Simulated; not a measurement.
# NaBeH3, PBE: a self-consistent calculation at fixed positions

Program: an electronic-structure code (development build), plane waves with its own PAW datasets. The cell matches entry 4343940 of the Crystallography Open Database, at 1.032 times its volume per atom.

## Input

Lengths are in Å, energies in eV and positions fractional. Keys for the starting density, mixing and convergence are left out.

```yaml
crystal:
  lattice:
    - [3.300315, 0.0, 0.0]
    - [0.0, 3.300315, 0.0]
    - [0.0, 0.0, 3.300315]
  atoms:
    - { symbol: Na, position: [0.5, 0.5, 0.5] }
    - { symbol: Be, position: [0.0, 0.0, 0.0] }
    - { symbol: H, position: [0.0, 0.0, 0.5] }
    - { symbol: H, position: [0.5, 0.0, 0.0] }
    - { symbol: H, position: [0.0, 0.5, 0.0] }
kpoints:
  mp_grid: { grid: [5, 5, 5], shift: [0.5, 0.5, 0.5] }
magnetization:
  spin_polarized: false
scf:
  occupations: { method: fermi_dirac }
  lower_state_search: "off"
hamiltonian:
  pseudopotentials: { kind: paw }
  xc: pbe
basis:
  ecutwfc: 420
```

## Result

- Free energy: -1627.0470 eV per cell, -325.4094 eV per atom (its zero depends on the PAW datasets)
- Energy extrapolated to zero smearing: -1627.0470 eV per cell
- Valence electrons: 14
- k-points at the start of the run: 10
- Spin: not polarised

Electrons near each atom are the smooth valence density's integral over a sphere (radii in Å: Na 1.40, Be 1.31, H 0.66). The spheres may overlap, only waves up to 11 Å⁻¹ are summed, and the values aren't ionic charges.

| Atom | Electrons |
|---|---|
| Na 1 | 8.45 |
| Be 2 | 2.16 |
| H 3 | 0.71 |
| H 4 | 0.71 |
| H 5 | 0.71 |

Long-wave Fourier components of the smooth valence density, as its integral over the cell times exp(-iG·r), in electrons:

| h k l | d, Å | Re | Im |
|---|---|---|---|
| 0 0 1 | 3.300 | -5.44 | 0.00 |
| 0 1 0 | 3.300 | -5.44 | 0.00 |
| 1 0 0 | 3.300 | -5.44 | 0.00 |
| 0 1 1 | 2.334 | 5.47 | 0.00 |
| 0 1 -1 | 2.334 | 5.47 | 0.00 |
| 1 0 1 | 2.334 | 5.47 | 0.00 |
| 1 0 -1 | 2.334 | 5.47 | 0.00 |
| 1 1 0 | 2.334 | 5.47 | 0.00 |
| 1 -1 0 | 2.334 | 5.47 | 0.00 |
| 1 1 1 | 1.905 | -6.49 | 0.00 |
| 1 1 -1 | 1.905 | -6.49 | 0.00 |
| 1 -1 1 | 1.905 | -6.49 | 0.00 |
| 1 -1 -1 | 1.905 | -6.49 | 0.00 |
| 0 0 2 | 1.650 | 5.47 | 0.00 |

This state isn't known to be the ground state.
